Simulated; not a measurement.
# O2Pd2, PBE with spin-orbit coupling: a self-consistent calculation at fixed positions

Program: an electronic-structure code (development build), plane waves with its own PAW datasets. The cell is strained, with displaced atoms. It was generated, and needn't be a real material.

## Input

Lengths are in Å, energies in eV and positions fractional. Keys for the starting density, mixing and convergence are left out.

```yaml
crystal:
  lattice:
    - [3.017608, -0.002651, -0.003618]
    - [-0.002651, 3.024982, -0.028783]
    - [-0.006361, -0.050608, 5.219232]
  atoms:
    - { symbol: O, position: [0.040444, 0.95112, 0.276253] }
    - { symbol: O, position: [0.963094, 0.988755, 0.767286] }
    - { symbol: Pd, position: [0.552869, 0.044722, 0.046422], spin: 1, spin_axis: [-0.00122, -0.0097, 0.99995] }
    - { symbol: Pd, position: [0.970287, 0.49947, 0.489835], spin: 1, spin_axis: [-0.00122, -0.0097, 0.99995] }
kpoints:
  mp_grid: { grid: [6, 6, 4], shift: [0.5, 0.5, 0.5] }
magnetization:
  noncollinear: true
  spin_orbit: true
scf:
  occupations: { method: fermi_dirac }
hamiltonian:
  pseudopotentials: { kind: paw_fr }
  xc: pbe
basis:
  ecutwfc: 420
```

## Result

- Free energy: -15080.0275 eV per cell, -3770.0069 eV per atom (its zero depends on the PAW datasets)
- Energy extrapolated to zero smearing: -15080.0097 eV per cell
- Valence electrons: 48
- k-points at the start of the run: 144
- Spin: spinor wavefunctions, with every site's spin moment under 0.01 μB

Electrons near each atom are the smooth valence density's integral over a sphere (radii in Å: O 0.95, Pd 1.40). The spheres may overlap, only waves up to 11 Å⁻¹ are summed, and the values aren't ionic charges.

| Atom | Electrons |
|---|---|
| O 1 | 5.89 |
| O 2 | 5.65 |
| Pd 3 | 17.76 |
| Pd 4 | 17.90 |

Long-wave Fourier components of the smooth valence density, as the integral over the cell of the density times exp(-iG·r), in electrons:

| h k l | d, Å | Re | Im |
|---|---|---|---|
| 0 0 1 | 5.218 | -0.90 | -5.29 |
| 0 1 0 | 3.025 | 7.96 | -1.59 |
| 1 0 0 | 3.018 | 8.78 | 5.86 |
| 0 1 -1 | 2.639 | 19.6 | -0.88 |
| 1 0 -1 | 2.615 | -18.8 | -0.63 |
| 1 0 1 | 2.610 | -20.3 | 3.86 |
| 0 0 2 | 2.609 | 11.2 | -2.23 |
| 0 1 1 | 2.595 | 19.4 | -4.70 |
| 1 -1 0 | 2.138 | -10.2 | -2.28 |
| 1 1 0 | 2.134 | -8.23 | 4.25 |
| 0 1 -2 | 1.995 | -5.62 | 0.57 |
| 1 -1 1 | 1.987 | -1.98 | 4.99 |
| 1 1 -1 | 1.986 | 0.88 | 3.44 |
| 1 0 -2 | 1.976 | -5.44 | -2.93 |

This state isn't known to be the ground state.
